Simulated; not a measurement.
# Os3Ti, r2SCAN: a self-consistent calculation at fixed positions

Program: an electronic-structure code (development build), plane waves with its own PAW datasets. The cell is a known structure type with other elements put in, at an estimated volume. It was generated, and needn't be a real material.

## Input

Lengths are in Å, energies in eV and positions fractional. Keys for the starting density, mixing and convergence are left out.

```yaml
crystal:
  lattice:
    - [3.864256, 0.0, 0.0]
    - [0.0, 3.864256, 0.0]
    - [0.0, 0.0, 3.864256]
  atoms:
    - { symbol: Os, position: [0.0, 0.5, 0.5] }
    - { symbol: Os, position: [0.5, 0.0, 0.5] }
    - { symbol: Os, position: [0.5, 0.5, 0.0] }
    - { symbol: Ti, position: [0.0, 0.0, 0.0] }
kpoints:
  mp_grid: { grid: [5, 5, 5], shift: [0.0, 0.0, 0.0] }
magnetization:
  spin_polarized: false
scf:
  occupations: { method: fermi_dirac, width: 0.0258 }
  lower_state_search: "off"
hamiltonian:
  pseudopotentials: { kind: paw }
  xc: r2scan
basis:
  ecutwfc: 500
```

## Result

- Free energy: -36697.7959 eV per cell, -9174.4490 eV per atom (its zero depends on the PAW datasets)
- Energy extrapolated to zero smearing: -36697.7906 eV per cell
- Valence electrons: 60
- k-points at the start of the run: 10
- Spin: not polarised

Electrons near each atom are the smooth valence density's integral over a sphere (radii in Å: Os 1.40, Ti 1.40). The spheres may overlap, only waves up to 11 Å⁻¹ are summed, and the values aren't ionic charges.

| Atom | Electrons |
|---|---|
| Os 1 | 15.09 |
| Os 2 | 15.09 |
| Os 3 | 15.09 |
| Ti 4 | 11.33 |

Long-wave Fourier components of the smooth valence density, as its integral over the cell times exp(-iG·r), in electrons:

| h k l | d, Å | Re | Im |
|---|---|---|---|
| 0 0 1 | 3.864 | -2.52 | 0.00 |
| 0 1 0 | 3.864 | -2.52 | 0.00 |
| 1 0 0 | 3.864 | -2.52 | 0.00 |
| 0 1 1 | 2.732 | -1.49 | 0.00 |
| 0 1 -1 | 2.732 | -1.49 | 0.00 |
| 1 0 1 | 2.732 | -1.49 | 0.00 |
| 1 0 -1 | 2.732 | -1.49 | 0.00 |
| 1 1 0 | 2.732 | -1.49 | 0.00 |
| 1 -1 0 | 2.732 | -1.49 | 0.00 |
| 1 1 1 | 2.231 | 23.9 | 0.00 |
| 1 1 -1 | 2.231 | 23.9 | 0.00 |
| 1 -1 1 | 2.231 | 23.9 | 0.00 |
| 1 -1 -1 | 2.231 | 23.9 | 0.00 |
| 0 0 2 | 1.932 | 18.7 | 0.00 |

This state isn't known to be the ground state.
